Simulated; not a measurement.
# Zr5RhS2, a composed functional: a self-consistent calculation at fixed positions

Program: an electronic-structure code (development build), plane waves with its own PAW datasets. The cell is a crystal's, with a point defect. It was generated, and needn't be a real material.

## Input

Lengths are in Å, energies in eV and positions fractional. Keys for the starting density, mixing and convergence are left out.

```yaml
crystal:
  lattice:
    - [3.628437, 6.292618, -0.039914]
    - [-3.765383, 6.371684, 0.015336]
    - [-0.027474, -0.007056, 3.671419]
  atoms:
    - { symbol: Zr, position: [0.25246, 0.759241, 0.988787] }
    - { symbol: Zr, position: [0.754082, 0.000274, 0.001357] }
    - { symbol: Zr, position: [0.996514, 0.240568, 0.999715] }
    - { symbol: Zr, position: [0.380944, 0.006629, 0.519304] }
    - { symbol: Zr, position: [0.006042, 0.590395, 0.477861] }
    - { symbol: Rh, position: [0.983702, 0.006268, 0.495786] }
    - { symbol: S, position: [0.34025, 0.331571, 0.03342] }
    - { symbol: S, position: [0.661795, 0.670063, 0.957631] }
kpoints:
  mp_grid: { grid: [3, 3, 5], shift: [0.5, 0.0, 0.5] }
magnetization:
  spin_polarized: false
scf:
  occupations: { method: fermi_dirac }
  lower_state_search: "off"
hamiltonian:
  pseudopotentials: { kind: paw }
  xc: { exchange: pbe, correlation: lyp }
total_charge: -1
basis:
  ecutwfc: 420
```

## Result

- Free energy: -29108.7392 eV per cell, -3638.5924 eV per atom (its zero depends on the PAW datasets)
- Energy extrapolated to zero smearing: -29108.6056 eV per cell
- Valence electrons: 90
- k-points at the start of the run: 23
- Spin: not polarised

Electrons near each atom are the smooth valence density's integral over a sphere (radii in Å: Zr 1.40, Rh 1.40, S 1.32). The spheres may overlap, only waves up to 11 Å⁻¹ are summed, and the values aren't ionic charges.

| Atom | Electrons |
|---|---|
| Zr 1 | 10.29 |
| Zr 2 | 10.38 |
| Zr 3 | 10.35 |
| Zr 4 | 10.17 |
| Zr 5 | 10.09 |
| Rh 6 | 16.92 |
| S 7 | 5.42 |
| S 8 | 5.43 |

Long-wave Fourier components of the smooth valence density, as its integral over the cell times exp(-iG·r), in electrons:

| h k l | d, Å | Re | Im |
|---|---|---|---|
| 0 1 0 | 6.444 | 23.3 | 4.41 |
| 1 1 0 | 6.331 | 5.72 | -0.51 |
| 1 0 0 | 6.325 | 22.7 | -5.41 |
| 1 2 0 | 3.700 | 10.4 | 2.47 |
| 1 -1 0 | 3.696 | 1.05 | 7.06 |
| 0 0 1 | 3.671 | 1.57 | 0.20 |
| 2 1 0 | 3.632 | 6.83 | -0.59 |
| 0 2 0 | 3.222 | 11.0 | -7.14 |
| 0 1 1 | 3.205 | -9.02 | -1.44 |
| 1 0 -1 | 3.196 | -9.28 | 5.24 |
| 1 1 -1 | 3.182 | 0.55 | -0.77 |
| 0 1 -1 | 3.175 | -6.67 | -3.71 |
| 1 1 1 | 3.170 | 5.23 | -0.38 |
| 2 2 0 | 3.166 | 4.61 | 0.22 |

This state isn't known to be the ground state.
